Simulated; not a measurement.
# Nb2Cr2F12, a composed functional: a self-consistent calculation at fixed positions

Program: an electronic-structure code (development build), plane waves with its own PAW datasets. The cell is a slab in vacuum. It was generated, and needn't be a real material.

## Input

Lengths are in Å, energies in eV and positions fractional. Keys for the starting density, mixing and convergence are left out.

```yaml
crystal:
  lattice:
    - [5.72145, 0.0, 0.0]
    - [-2.176764, 4.812888, 0.0]
    - [0.0, 0.0, 18.865988]
  atoms:
    - { symbol: Nb, position: [0.702385, 0.137357, 0.160137] }
    - { symbol: Nb, position: [0.214783, 0.354287, 0.402994] }
    - { symbol: Cr, position: [0.441053, 0.508032, 0.032987] }
    - { symbol: Cr, position: [0.98893, 0.74085, 0.280169] }
    - { symbol: F, position: [0.828097, 0.42924, 0.219974] }
    - { symbol: F, position: [0.350134, 0.661641, 0.46233] }
    - { symbol: F, position: [0.587968, 0.324256, 0.099366] }
    - { symbol: F, position: [0.106208, 0.553275, 0.342716] }
    - { symbol: F, position: [0.565784, 0.830156, 0.101664] }
    - { symbol: F, position: [0.100038, 0.062361, 0.34077] }
    - { symbol: F, position: [0.829247, 0.95764, 0.220499] }
    - { symbol: F, position: [0.366378, 0.17009, 0.462612] }
    - { symbol: F, position: [0.408582, 0.003789, 0.212377] }
    - { symbol: F, position: [0.908289, 0.195331, 0.456951] }
    - { symbol: F, position: [0.016756, 0.298438, 0.097123] }
    - { symbol: F, position: [0.570851, 0.535856, 0.347512] }
kpoints:
  mp_grid: { grid: [4, 4, 1], shift: [0.5, 0.0, 0.0] }
magnetization:
  spin_polarized: false
scf:
  occupations: { method: fermi_dirac, width: 0.0225 }
  lower_state_search: "off"
hamiltonian:
  pseudopotentials: { kind: paw }
  xc: { exchange: rpbe, correlation: pbe }
basis:
  ecutwfc: 420
```

## Result

- Free energy: -25607.6361 eV per cell, -1600.4773 eV per atom (its zero depends on the PAW datasets)
- Energy extrapolated to zero smearing: -25607.5973 eV per cell
- Valence electrons: 138
- k-points at the start of the run: 8
- Spin: not polarised

Electrons near each atom are the smooth valence density's integral over a sphere (radii in Å: Nb 1.40, Cr 1.40, F 0.96). The spheres may overlap, only waves up to 11 Å⁻¹ are summed, and the values aren't ionic charges.

| Atom | Electrons |
|---|---|
| Nb 1 | 13.29 |
| Nb 2 | 12.57 |
| Cr 3 | 13.01 |
| Cr 4 | 13.76 |
| F 5 | 6.88 |
| F 6 | 6.72 |
| F 7 | 6.86 |
| F 8 | 6.88 |
| F 9 | 6.82 |
| F 10 | 6.86 |
| F 11 | 6.84 |
| F 12 | 6.70 |
| F 13 | 6.80 |
| F 14 | 6.70 |
| F 15 | 6.71 |
| F 16 | 6.68 |

Long-wave Fourier components of the smooth valence density, as its integral over the cell times exp(-iG·r), in electrons:

| h k l | d, Å | Re | Im |
|---|---|---|---|
| 0 0 1 | 18.866 | -3.60 | -89.4 |
| 0 0 2 | 9.433 | -3.15 | 0.94 |
| 0 0 3 | 6.289 | -3.83 | -28.5 |
| 1 0 0 | 5.213 | -2.75 | -1.79 |
| 1 0 1 | 5.025 | -12.0 | 13.9 |
| 1 0 -1 | 5.025 | -27.2 | 31.8 |
| 0 1 0 | 4.813 | -11.3 | -15.1 |
| 0 0 4 | 4.716 | -2.20 | 1.58 |
| 0 1 1 | 4.663 | -5.55 | 0.65 |
| 0 1 -1 | 4.663 | 3.06 | 0.34 |
| 1 -1 0 | 4.607 | 4.28 | 12.8 |
| 1 0 2 | 4.563 | 3.65 | -0.10 |
| 1 0 -2 | 4.563 | -53.8 | -41.1 |
| 1 -1 1 | 4.475 | -5.44 | 5.79 |

This state isn't known to be the ground state.
